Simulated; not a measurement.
# Cr4V2C4, PBE: a self-consistent calculation at fixed positions

Program: an electronic-structure code (development build), plane waves with its own PAW datasets. The cell is strained, with displaced atoms. It was generated, and needn't be a real material.

## Input

Lengths are in Å, energies in eV and positions fractional. Keys for the starting density, mixing and convergence are left out.

```yaml
crystal:
  lattice:
    - [2.888911, 0.022012, 0.016241]
    - [1.408654, -4.810765, -0.037252]
    - [-0.039828, -0.068411, -7.188837]
  atoms:
    - { symbol: Cr, position: [0.132967, 0.730802, 0.913557] }
    - { symbol: Cr, position: [0.877458, 0.26942, 0.385693] }
    - { symbol: Cr, position: [0.813209, 0.307447, 0.06539] }
    - { symbol: Cr, position: [0.110213, 0.690372, 0.540213] }
    - { symbol: V, position: [0.397043, 0.177528, 0.751452] }
    - { symbol: V, position: [0.631413, 0.814379, 0.245542] }
    - { symbol: C, position: [0.754745, 0.503374, 0.762263] }
    - { symbol: C, position: [0.200185, 0.552444, 0.248754] }
    - { symbol: C, position: [0.513654, 0.00469, 0.984721] }
    - { symbol: C, position: [0.503791, 0.977657, 0.48363] }
kpoints:
  mp_grid: { grid: [6, 4, 3], shift: [0.0, 0.5, 0.5] }
magnetization:
  spin_polarized: false
scf:
  occupations: { method: fermi_dirac }
  lower_state_search: "off"
hamiltonian:
  pseudopotentials: { kind: paw }
  xc: pbe
basis:
  ecutwfc: 420
```

## Result

- Free energy: -20339.7595 eV per cell, -2033.9760 eV per atom (its zero depends on the PAW datasets)
- Energy extrapolated to zero smearing: -20339.6259 eV per cell
- Valence electrons: 98
- k-points at the start of the run: 36
- Spin: not polarised

Electrons near each atom are the smooth valence density's integral over a sphere (radii in Å: Cr 1.40, V 1.40, C 1.06). The spheres may overlap, only waves up to 11 Å⁻¹ are summed, and the values aren't ionic charges.

| Atom | Electrons |
|---|---|
| Cr 1 | 14.01 |
| Cr 2 | 13.87 |
| Cr 3 | 13.86 |
| Cr 4 | 13.94 |
| V 5 | 12.84 |
| V 6 | 13.49 |
| C 7 | 3.76 |
| C 8 | 4.04 |
| C 9 | 4.12 |
| C 10 | 4.04 |

Long-wave Fourier components of the smooth valence density, as its integral over the cell times exp(-iG·r), in electrons:

| h k l | d, Å | Re | Im |
|---|---|---|---|
| 0 0 1 | 7.188 | 1.42 | -3.79 |
| 0 1 0 | 4.821 | -2.18 | 1.69 |
| 0 1 1 | 4.039 | -0.32 | -1.09 |
| 0 1 -1 | 3.969 | 0.63 | -3.15 |
| 0 0 2 | 3.594 | 3.61 | 8.05 |
| 0 1 2 | 2.908 | -4.48 | 6.34 |
| 0 1 -2 | 2.856 | -3.12 | 1.54 |
| 1 0 0 | 2.778 | 7.45 | 3.58 |
| 1 1 0 | 2.756 | 1.56 | 2.90 |
| 1 0 -1 | 2.606 | -21.0 | 5.14 |
| 1 0 1 | 2.578 | 14.4 | 0.74 |
| 1 1 -1 | 2.578 | 17.7 | -0.27 |
| 1 1 1 | 2.569 | -10.2 | -4.20 |
| 0 2 0 | 2.410 | -29.6 | -1.33 |

This state isn't known to be the ground state.
